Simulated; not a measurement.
# Se6PdRb2, BLYP: a self-consistent calculation at fixed positions

Program: an electronic-structure code (development build), plane waves with its own PAW datasets. The cell is a known structure type with other elements put in, then strained and with its atoms displaced. It was generated, and needn't be a real material.

## Input

Lengths are in Å, energies in eV and positions fractional. Keys for the starting density, mixing and convergence are left out.

```yaml
crystal:
  lattice:
    - [0.073439, 5.083647, 5.285372]
    - [5.091929, 0.140584, 5.218227]
    - [5.209175, 5.133747, 0.023339]
  atoms:
    - { symbol: Se, position: [0.748461, 0.269483, 0.213749] }
    - { symbol: Se, position: [0.292272, 0.732347, 0.231174] }
    - { symbol: Se, position: [0.218726, 0.804603, 0.740581] }
    - { symbol: Se, position: [0.759947, 0.226517, 0.77725] }
    - { symbol: Se, position: [0.231342, 0.24739, 0.793378] }
    - { symbol: Se, position: [0.754594, 0.744688, 0.2522] }
    - { symbol: Pd, position: [0.996011, 0.02333, 0.001595] }
    - { symbol: Rb, position: [0.22258, 0.230338, 0.30012] }
    - { symbol: Rb, position: [0.765602, 0.751943, 0.713837] }
kpoints:
  mp_grid: { grid: [3, 3, 3], shift: [0.0, 0.5, 0.5] }
magnetization:
  spin_polarized: false
scf:
  occupations: { method: fermi_dirac }
  lower_state_search: "off"
hamiltonian:
  pseudopotentials: { kind: paw }
  xc: blyp
basis:
  ecutwfc: 420
```

## Result

- Free energy: -46429.0860 eV per cell, -5158.7873 eV per atom (its zero depends on the PAW datasets)
- Energy extrapolated to zero smearing: -46428.9034 eV per cell
- Valence electrons: 132
- k-points at the start of the run: 14
- Spin: not polarised

Electrons near each atom are the smooth valence density's integral over a sphere (radii in Å: Se 1.40, Pd 1.40, Rb 1.40). The spheres may overlap, only waves up to 11 Å⁻¹ are summed, and the values aren't ionic charges.

| Atom | Electrons |
|---|---|
| Se 1 | 14.86 |
| Se 2 | 14.70 |
| Se 3 | 14.80 |
| Se 4 | 14.85 |
| Se 5 | 14.81 |
| Se 6 | 14.70 |
| Pd 7 | 17.57 |
| Rb 8 | 7.49 |
| Rb 9 | 7.48 |

Long-wave Fourier components of the smooth valence density, as its integral over the cell times exp(-iG·r), in electrons:

| h k l | d, Å | Re | Im |
|---|---|---|---|
| 1 1 1 | 6.015 | 18.5 | -1.89 |
| 0 0 1 | 5.979 | 22.2 | -0.30 |
| 1 0 0 | 5.896 | 19.6 | 1.27 |
| 0 1 0 | 5.795 | 19.9 | -2.87 |
| 1 1 0 | 5.239 | 29.5 | -9.53 |
| 0 1 1 | 5.111 | 29.5 | -0.52 |
| 1 0 1 | 5.035 | 29.1 | 9.49 |
| 1 0 -1 | 3.675 | -1.38 | -5.48 |
| 2 1 1 | 3.663 | -0.41 | 8.46 |
| 1 1 2 | 3.656 | -1.40 | -8.61 |
| 1 2 1 | 3.642 | -0.30 | 5.44 |
| 0 1 -1 | 3.599 | -2.28 | -17.4 |
| 1 -1 0 | 3.521 | 1.45 | 1.66 |
| 2 2 1 | 3.160 | 13.4 | -2.98 |

This state isn't known to be the ground state.
